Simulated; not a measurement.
# Ca2C2F6, a composed functional: a self-consistent calculation at fixed positions

Program: an electronic-structure code (development build), plane waves with its own PAW datasets. The cell is a known structure type with other elements put in, then strained and with its atoms displaced. It was generated, and needn't be a real material.

## Input

Lengths are in Å, energies in eV and positions fractional. Keys for the starting density, mixing and convergence are left out.

```yaml
crystal:
  lattice:
    - [2.535537, 4.528669, -0.076613]
    - [-2.789357, 4.675213, 0.028862]
    - [-0.038148, -3.100046, 6.249313]
  atoms:
    - { symbol: Ca, position: [0.982747, 0.014897, 0.003285] }
    - { symbol: Ca, position: [0.513344, 0.493117, 0.490501] }
    - { symbol: C, position: [0.260444, 0.227627, 0.748272] }
    - { symbol: C, position: [0.729351, 0.750036, 0.240246] }
    - { symbol: F, position: [0.491347, 0.021352, 0.745411] }
    - { symbol: F, position: [0.216984, 0.499751, 0.731241] }
    - { symbol: F, position: [0.020853, 0.241503, 0.771468] }
    - { symbol: F, position: [0.491233, 0.009911, 0.242288] }
    - { symbol: F, position: [0.722762, 0.494341, 0.237569] }
    - { symbol: F, position: [0.969049, 0.768755, 0.243351] }
kpoints:
  mp_grid: { grid: [4, 4, 3], shift: [0.5, 0.0, 0.5] }
magnetization:
  spin_polarized: false
scf:
  occupations: { method: gaussian, width: 0.0828 }
  lower_state_search: "off"
hamiltonian:
  pseudopotentials: { kind: paw }
  xc: { exchange: r2scan, correlation: pbe }
basis:
  ecutwfc: 500
```

## Result

- Free energy: -8990.1179 eV per cell, -899.0118 eV per atom (its zero depends on the PAW datasets)
- Energy extrapolated to zero smearing: -8990.1140 eV per cell
- Valence electrons: 70
- k-points at the start of the run: 24
- Spin: not polarised

Electrons near each atom are the smooth valence density's integral over a sphere (radii in Å: Ca 1.40, C 1.06, F 0.96). The spheres may overlap, only waves up to 11 Å⁻¹ are summed, and the values aren't ionic charges.

| Atom | Electrons |
|---|---|
| Ca 1 | 8.30 |
| Ca 2 | 8.28 |
| C 3 | 6.45 |
| C 4 | 5.57 |
| F 5 | 7.16 |
| F 6 | 6.84 |
| F 7 | 7.00 |
| F 8 | 6.94 |
| F 9 | 6.87 |
| F 10 | 6.99 |

Long-wave Fourier components of the smooth valence density, as its integral over the cell times exp(-iG·r), in electrons:

| h k l | d, Å | Re | Im |
|---|---|---|---|
| 0 0 1 | 6.229 | 1.19 | -0.79 |
| 0 1 0 | 4.605 | 1.30 | -2.36 |
| 1 1 -1 | 4.476 | 0.46 | 1.66 |
| 1 0 0 | 4.332 | -0.50 | 1.16 |
| 0 1 -1 | 4.162 | -3.88 | -0.84 |
| 1 0 -1 | 4.115 | -5.52 | -1.29 |
| 1 1 0 | 4.105 | -5.06 | -0.32 |
| 0 1 1 | 3.369 | 28.3 | -0.51 |
| 1 1 -2 | 3.296 | 25.8 | -2.04 |
| 1 0 1 | 3.177 | 29.0 | 3.83 |
| 0 0 2 | 3.115 | -24.7 | -1.78 |
| 1 0 -2 | 2.932 | 0.58 | 0.45 |
| 0 1 -2 | 2.888 | -3.15 | 0.04 |
| 1 1 1 | 2.883 | -0.30 | -3.84 |

This state isn't known to be the ground state.
